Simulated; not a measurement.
# Mg2Fe4O8, PBE: a self-consistent calculation at fixed positions

Program: an electronic-structure code (development build), plane waves with its own PAW datasets. The cell is a slab in vacuum. It was generated, and needn't be a real material.

## Input

Lengths are in Å, energies in eV and positions fractional. Keys for the starting density, mixing and convergence are left out.

```yaml
crystal:
  lattice:
    - [5.699769, 0.0, 0.0]
    - [-2.825017, 12.554972, 0.0]
    - [0.0, 0.0, 12.882423]
  atoms:
    - { symbol: Mg, position: [0.702652, 0.338625, 0.130972] }
    - { symbol: Mg, position: [0.278308, 0.491671, 0.105158] }
    - { symbol: Fe, position: [0.143949, 0.745279, 0.050953] }
    - { symbol: Fe, position: [0.133683, 0.24446, 0.033084] }
    - { symbol: Fe, position: [0.667949, 0.755168, 0.050057] }
    - { symbol: Fe, position: [0.483953, 0.931128, 0.131542] }
    - { symbol: O, position: [0.584985, 0.580406, 0.075397] }
    - { symbol: O, position: [0.71934, 0.39591, 0.0008] }
    - { symbol: O, position: [0.078785, 0.59264, 0.078753] }
    - { symbol: O, position: [0.0703, 0.086692, 0.067715] }
    - { symbol: O, position: [0.558027, 0.094456, 0.074102] }
    - { symbol: O, position: [0.735744, 0.90106, 0.015904] }
    - { symbol: O, position: [0.230394, 0.402066, 0.001476] }
    - { symbol: O, position: [0.235773, 0.902817, 0.012109] }
kpoints:
  mp_grid: { grid: [3, 2, 1], shift: [0.0, 0.5, 0.0] }
magnetization:
  spin_polarized: false
scf:
  occupations: { method: fermi_dirac }
  lower_state_search: "off"
hamiltonian:
  pseudopotentials: { kind: paw }
  xc: pbe
basis:
  ecutwfc: 420
```

## Result

- Free energy: -26278.9175 eV per cell, -1877.0655 eV per atom (its zero depends on the PAW datasets)
- Energy extrapolated to zero smearing: -26278.3519 eV per cell
- Valence electrons: 132
- k-points at the start of the run: 3
- Spin: not polarised

Electrons near each atom are the smooth valence density's integral over a sphere (radii in Å: Mg 1.40, Fe 1.40, O 0.95). The spheres may overlap, only waves up to 11 Å⁻¹ are summed, and the values aren't ionic charges.

| Atom | Electrons |
|---|---|
| Mg 1 | 9.10 |
| Mg 2 | 10.10 |
| Fe 3 | 15.27 |
| Fe 4 | 15.07 |
| Fe 5 | 15.26 |
| Fe 6 | 15.04 |
| O 7 | 5.41 |
| O 8 | 5.35 |
| O 9 | 5.46 |
| O 10 | 5.24 |
| O 11 | 5.23 |
| O 12 | 5.36 |
| O 13 | 5.49 |
| O 14 | 5.33 |

Long-wave Fourier components of the smooth valence density, as the integral over the cell of the density times exp(-iG·r), in electrons:

| h k l | d, Å | Re | Im |
|---|---|---|---|
| 0 0 1 | 12.882 | 115 | -48.8 |
| 0 1 0 | 12.555 | -0.01 | 13.0 |
| 0 1 1 | 8.991 | 4.93 | 10.5 |
| 0 1 -1 | 8.991 | -6.59 | 13.3 |
| 0 0 2 | 6.441 | 73.7 | -75.5 |
| 0 2 0 | 6.277 | -11.7 | 19.8 |
| 0 1 2 | 5.731 | 8.39 | 7.89 |
| 0 1 -2 | 5.731 | -12.7 | 9.87 |
| 0 2 1 | 5.643 | -8.67 | 13.7 |
| 0 2 -1 | 5.643 | -19.7 | 17.6 |
| 1 0 0 | 5.561 | -7.27 | -11.2 |
| 1 -1 0 | 5.556 | -5.06 | 13.0 |
| 1 0 1 | 5.105 | -4.07 | -0.89 |
| 1 0 -1 | 5.105 | 0.10 | -21.4 |

This state isn't known to be the ground state. Spin polarisation was switched off, and a magnetic state may lie much lower.
